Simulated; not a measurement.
# Sc2KTe6, a composed functional: a self-consistent calculation at fixed positions

Program: an electronic-structure code (development build), plane waves with its own PAW datasets. The cell is a known structure type with other elements put in, at an estimated volume. It was generated, and needn't be a real material.

## Input

Lengths are in Å, energies in eV and positions fractional. Keys for the starting density, mixing and convergence are left out.

```yaml
crystal:
  lattice:
    - [0.0, 5.912984, 0.0]
    - [4.317974, 0.0, 0.0]
    - [2.158987, 2.956492, -11.534351]
  atoms:
    - { symbol: Sc, position: [0.32122, 0.82122, 0.35756] }
    - { symbol: Sc, position: [0.67878, 0.17878, 0.64244] }
    - { symbol: K, position: [0.0, 0.0, 0.0] }
    - { symbol: Te, position: [0.22643, 0.22643, 0.54714] }
    - { symbol: Te, position: [0.77357, 0.77357, 0.45286] }
    - { symbol: Te, position: [0.63881, 0.39568, 0.20864] }
    - { symbol: Te, position: [0.15255, 0.39568, 0.20864] }
    - { symbol: Te, position: [0.36119, 0.60432, 0.79136] }
    - { symbol: Te, position: [0.84745, 0.60432, 0.79136] }
kpoints:
  mp_grid: { grid: [3, 4, 2], shift: [0.5, 0.0, 0.0] }
magnetization:
  spin_polarized: false
scf:
  occupations: { method: gaussian, width: 0.0229 }
  lower_state_search: "off"
hamiltonian:
  pseudopotentials: { kind: paw }
  xc:
    exchange: { pbe: { weight: 1.0, kappa: 0.976, mu: 0.159 } }
    correlation: { pbe: { weight: 1.0, beta: 0.0825 } }
basis:
  ecutwfc: 420
```

## Result

- Free energy: -47287.0503 eV per cell, -5254.1167 eV per atom (its zero depends on the PAW datasets)
- Energy extrapolated to zero smearing: -47287.0469 eV per cell
- Valence electrons: 127
- k-points at the start of the run: 14
- Spin: not polarised

Electrons near each atom are the smooth valence density's integral over a sphere (radii in Å: Sc 1.40, K 1.40, Te 1.40). The spheres may overlap, only waves up to 11 Å⁻¹ are summed, and the values aren't ionic charges.

| Atom | Electrons |
|---|---|
| Sc 1 | 9.32 |
| Sc 2 | 9.32 |
| K 3 | 7.83 |
| Te 4 | 14.03 |
| Te 5 | 14.03 |
| Te 6 | 14.08 |
| Te 7 | 14.08 |
| Te 8 | 14.08 |
| Te 9 | 14.08 |

Long-wave Fourier components of the smooth valence density, as its integral over the cell times exp(-iG·r), in electrons:

| h k l | d, Å | Re | Im |
|---|---|---|---|
| 0 0 1 | 11.534 | -18.2 | 0.00 |
| 0 0 2 | 5.767 | -21.2 | 0.00 |
| 1 0 0 | 5.728 | 1.62 | 0.00 |
| 1 0 1 | 5.728 | 1.63 | 0.00 |
| 1 0 2 | 4.687 | 13.0 | 0.00 |
| 1 0 -1 | 4.687 | 13.0 | 0.00 |
| 0 1 0 | 4.244 | -21.1 | 0.00 |
| 0 1 1 | 4.244 | -21.1 | 0.00 |
| 0 0 3 | 3.845 | -26.4 | 0.00 |
| 0 1 2 | 3.765 | -0.86 | 0.00 |
| 0 1 -1 | 3.765 | -0.86 | 0.00 |
| 1 0 3 | 3.638 | 11.0 | 0.00 |
| 1 0 -2 | 3.638 | 11.0 | 0.00 |
| 1 1 1 | 3.487 | 14.7 | 0.00 |

This state isn't known to be the ground state.
